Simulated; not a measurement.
# Pd2Tl6N2, BLYP +U: a self-consistent calculation at fixed positions

Program: an electronic-structure code (development build), plane waves with its own PAW datasets. The cell is a known structure type with other elements put in, at an estimated volume. It was generated, and needn't be a real material.

## Input

Lengths are in Å, energies in eV and positions fractional. Keys for the starting density, mixing and convergence are left out.

```yaml
crystal:
  lattice:
    - [4.826641, 4.826641, 0.0]
    - [0.0, 4.826641, 4.826641]
    - [4.826641, 0.0, 4.826641]
  atoms:
    - { symbol: Pd, position: [0.0, 0.0, 0.0] }
    - { symbol: Pd, position: [0.5, 0.5, 0.5] }
    - { symbol: Tl, position: [0.0, 0.5, 0.0] }
    - { symbol: Tl, position: [0.5, 0.0, 0.5] }
    - { symbol: Tl, position: [0.0, 0.0, 0.5] }
    - { symbol: Tl, position: [0.5, 0.5, 0.0] }
    - { symbol: Tl, position: [0.0, 0.5, 0.5] }
    - { symbol: Tl, position: [0.5, 0.0, 0.0] }
    - { symbol: "N", position: [0.25, 0.25, 0.25] }
    - { symbol: "N", position: [0.75, 0.75, 0.75] }
kpoints:
  mp_grid: { grid: [3, 3, 3], shift: [0.0, 0.0, 0.0] }
magnetization:
  spin_polarized: true
scf:
  occupations: { method: gaussian, width: 0.0807 }
hamiltonian:
  pseudopotentials: { kind: paw }
  xc: blyp
  hubbard:
    projectors: all-electron-ortho-atomic
    sites:
      - { species: Pd, l: d, u_eff: 3.4 }
      - { species: "N", l: p, u_eff: 0.0 }
    v: [{ species: [Pd, "N"], l: [d, p], v: 1.11, r_cut: 5.016 }]
basis:
  ecutwfc: 420
```

## Result

- Free energy: -83568.8866 eV per cell, -8356.8887 eV per atom (its zero depends on the PAW datasets)
- Energy extrapolated to zero smearing: -83568.8800 eV per cell
- Valence electrons: 124
- k-points at the start of the run: 4
- Spin: collinear, with every site's spin moment under 0.01 μB

Electrons near each atom are the smooth valence density's integral over a sphere (radii in Å: Pd 1.40, Tl 1.40, N 1.02). The spheres may overlap, only waves up to 11 Å⁻¹ are summed, and the values aren't ionic charges.

| Atom | Electrons |
|---|---|
| Pd 1 | 17.11 |
| Pd 2 | 17.11 |
| Tl 3 | 11.27 |
| Tl 4 | 11.27 |
| Tl 5 | 11.27 |
| Tl 6 | 11.27 |
| Tl 7 | 11.27 |
| Tl 8 | 11.27 |
| N 9 | 4.63 |
| N 10 | 4.63 |

Long-wave Fourier components of the smooth valence density, as its integral over the cell times exp(-iG·r), in electrons:

| h k l | d, Å | Re | Im |
|---|---|---|---|
| 0 1 1 | 4.827 | 1.92 | 0.00 |
| 1 0 1 | 4.827 | 1.92 | 0.00 |
| 1 1 0 | 4.827 | 1.92 | 0.00 |
| 0 1 -1 | 3.413 | 17.6 | 0.00 |
| 1 0 -1 | 3.413 | 17.6 | 0.00 |
| 1 1 2 | 3.413 | 17.6 | 0.00 |
| 1 -1 0 | 3.413 | 17.6 | 0.00 |
| 1 2 1 | 3.413 | 17.6 | 0.00 |
| 2 1 1 | 3.413 | 17.6 | 0.00 |
| 0 0 2 | 2.787 | 53.8 | 0.00 |
| 0 2 0 | 2.787 | 53.8 | 0.00 |
| 2 0 0 | 2.787 | 53.8 | 0.00 |
| 2 2 2 | 2.787 | 53.8 | 0.00 |
| 0 2 2 | 2.413 | 56.1 | 0.00 |

This state isn't known to be the ground state.
